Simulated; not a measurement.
# Ag2La, RPBE: a self-consistent calculation at fixed positions

Program: an electronic-structure code (development build), plane waves with its own PAW datasets. The cell is a known structure type with other elements put in, then strained and with its atoms displaced. It was generated, and needn't be a real material.

## Input

Lengths are in Å, energies in eV and positions fractional. Keys for the starting density, mixing and convergence are left out.

```yaml
crystal:
  lattice:
    - [4.590933, 0.045719, 0.03999]
    - [-2.255873, 4.015458, 0.031764]
    - [0.035031, 0.052354, 4.084099]
  atoms:
    - { symbol: Ag, position: [0.327121, 0.663808, 0.501791] }
    - { symbol: Ag, position: [0.666997, 0.334433, 0.497282] }
    - { symbol: La, position: [0.997556, 0.992223, 0.994473] }
kpoints:
  mp_grid: { grid: [5, 5, 5], shift: [0.0, 0.5, 0.0] }
magnetization:
  spin_polarized: false
scf:
  occupations: { method: fermi_dirac }
  lower_state_search: "off"
hamiltonian:
  pseudopotentials: { kind: paw }
  xc: rpbe
basis:
  ecutwfc: 420
```

## Result

- Free energy: -21457.6149 eV per cell, -7152.5383 eV per atom (its zero depends on the PAW datasets)
- Energy extrapolated to zero smearing: -21457.5740 eV per cell
- Valence electrons: 49
- k-points at the start of the run: 63
- Spin: not polarised

Electrons near each atom are the smooth valence density's integral over a sphere (radii in Å: Ag 1.40, La 1.40). The spheres may overlap, only waves up to 11 Å⁻¹ are summed, and the values aren't ionic charges.

| Atom | Electrons |
|---|---|
| Ag 1 | 18.18 |
| Ag 2 | 18.18 |
| La 3 | 8.13 |

Long-wave Fourier components of the smooth valence density, as its integral over the cell times exp(-iG·r), in electrons:

| h k l | d, Å | Re | Im |
|---|---|---|---|
| 0 0 1 | 4.083 | -24.2 | 0.12 |
| 0 1 0 | 4.037 | -9.38 | 0.21 |
| 1 0 0 | 4.024 | -8.52 | -0.18 |
| 1 -1 0 | 3.957 | -9.27 | -0.39 |
| 0 1 1 | 2.908 | 16.0 | 0.41 |
| 1 0 1 | 2.906 | 15.9 | 0.45 |
| 1 -1 1 | 2.845 | 15.6 | 0.20 |
| 1 -1 -1 | 2.838 | 16.1 | -0.12 |
| 0 1 -1 | 2.835 | 16.2 | 0.08 |
| 1 0 -1 | 2.827 | 14.9 | 0.11 |
| 1 1 0 | 2.341 | 22.5 | 0.64 |
| 1 -2 0 | 2.302 | 22.0 | -0.04 |
| 2 -1 0 | 2.295 | 21.9 | 0.58 |
| 1 1 1 | 2.059 | -15.6 | -0.30 |

This state isn't known to be the ground state.
